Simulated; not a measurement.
# F16, r2SCAN: a self-consistent calculation at fixed positions

Program: an electronic-structure code (development build), plane waves with its own PAW datasets. The cell is a slab in vacuum. It was generated, and needn't be a real material.

## Input

Lengths are in Å, energies in eV and positions fractional. Keys for the starting density, mixing and convergence are left out.

```yaml
crystal:
  lattice:
    - [3.108077, 0.0, 0.0]
    - [-0.409872, 7.70028, 0.0]
    - [0.0, 0.0, 25.31686092]
  atoms:
    - { symbol: F, position: [0.758142, 0.848699, 0.33574463] }
    - { symbol: F, position: [0.280904, 0.67082, 0.43492818] }
    - { symbol: F, position: [0.806437, 0.523578, 0.53460154] }
    - { symbol: F, position: [0.32223, 0.352008, 0.63299853] }
    - { symbol: F, position: [0.732572, 0.991674, 0.36773571] }
    - { symbol: F, position: [0.24157, 0.828171, 0.46386593] }
    - { symbol: F, position: [0.744256, 0.660784, 0.56745406] }
    - { symbol: F, position: [0.267321, 0.505704, 0.66425537] }
    - { symbol: F, position: [0.706231, 0.335561, 0.33905234] }
    - { symbol: F, position: [0.224718, 0.171854, 0.44226883] }
    - { symbol: F, position: [0.73712, 0.008922, 0.53858126] }
    - { symbol: F, position: [0.237754, 0.843281, 0.63682761] }
    - { symbol: F, position: [0.812551, 0.500552, 0.36057637] }
    - { symbol: F, position: [0.316541, 0.329206, 0.46385871] }
    - { symbol: F, position: [0.827304, 0.17642, 0.56212221] }
    - { symbol: F, position: [0.315494, 0.010059, 0.65662157] }
kpoints:
  mp_grid: { grid: [6, 3, 1], shift: [0.5, 0.5, 0.0] }
magnetization:
  spin_polarized: false
scf:
  occupations: { method: fermi_dirac, width: 0.0513 }
  lower_state_search: "off"
hamiltonian:
  pseudopotentials: { kind: paw }
  xc: r2scan
efield:
  axis: 3
  dipole_correction: true
  amplitude: -0.025
basis:
  ecutwfc: 500
```

## Result

- Free energy: -12910.0959 eV per cell, -806.8810 eV per atom (its zero depends on the PAW datasets)
- Energy extrapolated to zero smearing: -12910.0959 eV per cell
- Valence electrons: 112
- k-points at the start of the run: 9
- Spin: not polarised

Electrons near each atom are the smooth valence density's integral over a sphere (radii in Å: F 0.96). The spheres may overlap, only waves up to 11 Å⁻¹ are summed, and the values aren't ionic charges.

| Atom | Electrons |
|---|---|
| F 1 | 6.68 |
| F 2 | 6.59 |
| F 3 | 6.69 |
| F 4 | 6.57 |
| F 5 | 6.68 |
| F 6 | 6.59 |
| F 7 | 6.69 |
| F 8 | 6.57 |
| F 9 | 6.62 |
| F 10 | 6.73 |
| F 11 | 6.57 |
| F 12 | 6.65 |
| F 13 | 6.62 |
| F 14 | 6.73 |
| F 15 | 6.58 |
| F 16 | 6.65 |

Long-wave Fourier components of the smooth valence density, as its integral over the cell times exp(-iG·r), in electrons:

| h k l | d, Å | Re | Im |
|---|---|---|---|
| 0 0 1 | 25.317 | -86.0 | 0.16 |
| 0 0 2 | 12.658 | 28.2 | -0.67 |
| 0 0 3 | 8.439 | 18.3 | 1.17 |
| 0 1 0 | 7.700 | -0.44 | 0.39 |
| 0 1 1 | 7.367 | 0.13 | -0.61 |
| 0 1 -1 | 7.367 | 0.02 | 0.50 |
| 0 1 2 | 6.579 | 0.39 | -0.20 |
| 0 1 -2 | 6.579 | 0.60 | -1.08 |
| 0 0 4 | 6.329 | -25.5 | -0.85 |
| 0 1 3 | 5.688 | -0.23 | 1.10 |
| 0 1 -3 | 5.688 | -0.61 | 1.08 |
| 0 0 5 | 5.063 | 1.81 | -0.56 |
| 0 1 4 | 4.889 | -0.67 | -0.98 |
| 0 1 -4 | 4.889 | -0.10 | -1.15 |

This state isn't known to be the ground state.
